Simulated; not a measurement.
# ReS, PBE: a self-consistent calculation at fixed positions

Program: an electronic-structure code (development build), plane waves with its own PAW datasets. The cell is a known structure type with other elements put in, at an estimated volume. It was generated, and needn't be a real material.

## Input

Lengths are in Å, energies in eV and positions fractional. Keys for the starting density, mixing and convergence are left out.

```yaml
crystal:
  lattice:
    - [0.0, 2.56874, 2.56874]
    - [2.56874, 0.0, 2.56874]
    - [2.56874, 2.56874, 0.0]
  atoms:
    - { symbol: Re, position: [0.0, 0.0, 0.0] }
    - { symbol: S, position: [0.5, 0.5, 0.5] }
kpoints:
  mp_grid: { grid: [6, 6, 6], shift: [0.0, 0.0, 0.0] }
magnetization:
  spin_polarized: false
scf:
  occupations: { method: methfessel_paxton, width: 0.2631 }
  lower_state_search: "off"
hamiltonian:
  pseudopotentials: { kind: paw }
  xc: pbe
basis:
  ecutwfc: 420
```

## Result

- Free energy: -11767.8530 eV per cell, -5883.9265 eV per atom (its zero depends on the PAW datasets)
- Energy extrapolated to zero smearing: -11767.8508 eV per cell
- Valence electrons: 21
- k-points at the start of the run: 16
- Spin: not polarised

Electrons near each atom are the smooth valence density's integral over a sphere (radii in Å: Re 1.40, S 1.32). The spheres may overlap, only waves up to 11 Å⁻¹ are summed, and the values aren't ionic charges.

| Atom | Electrons |
|---|---|
| Re 1 | 13.44 |
| S 2 | 5.55 |

Long-wave Fourier components of the smooth valence density, as its integral over the cell times exp(-iG·r), in electrons:

| h k l | d, Å | Re | Im |
|---|---|---|---|
| 0 0 1 | 2.966 | 5.59 | 0.00 |
| 0 1 0 | 2.966 | 5.59 | 0.00 |
| 1 0 0 | 2.966 | 5.59 | 0.00 |
| 1 1 1 | 2.966 | 5.59 | 0.00 |
| 0 1 1 | 2.569 | 8.65 | 0.00 |
| 1 0 1 | 2.569 | 8.65 | 0.00 |
| 1 1 0 | 2.569 | 8.65 | 0.00 |
| 0 1 -1 | 1.816 | 4.22 | 0.00 |
| 1 0 -1 | 1.816 | 4.22 | 0.00 |
| 1 1 2 | 1.816 | 4.22 | 0.00 |
| 1 2 1 | 1.816 | 4.22 | 0.00 |
| 1 -1 0 | 1.816 | 4.22 | 0.00 |
| 2 1 1 | 1.816 | 4.22 | 0.00 |
| 0 1 2 | 1.549 | 2.50 | 0.00 |

This state isn't known to be the ground state.
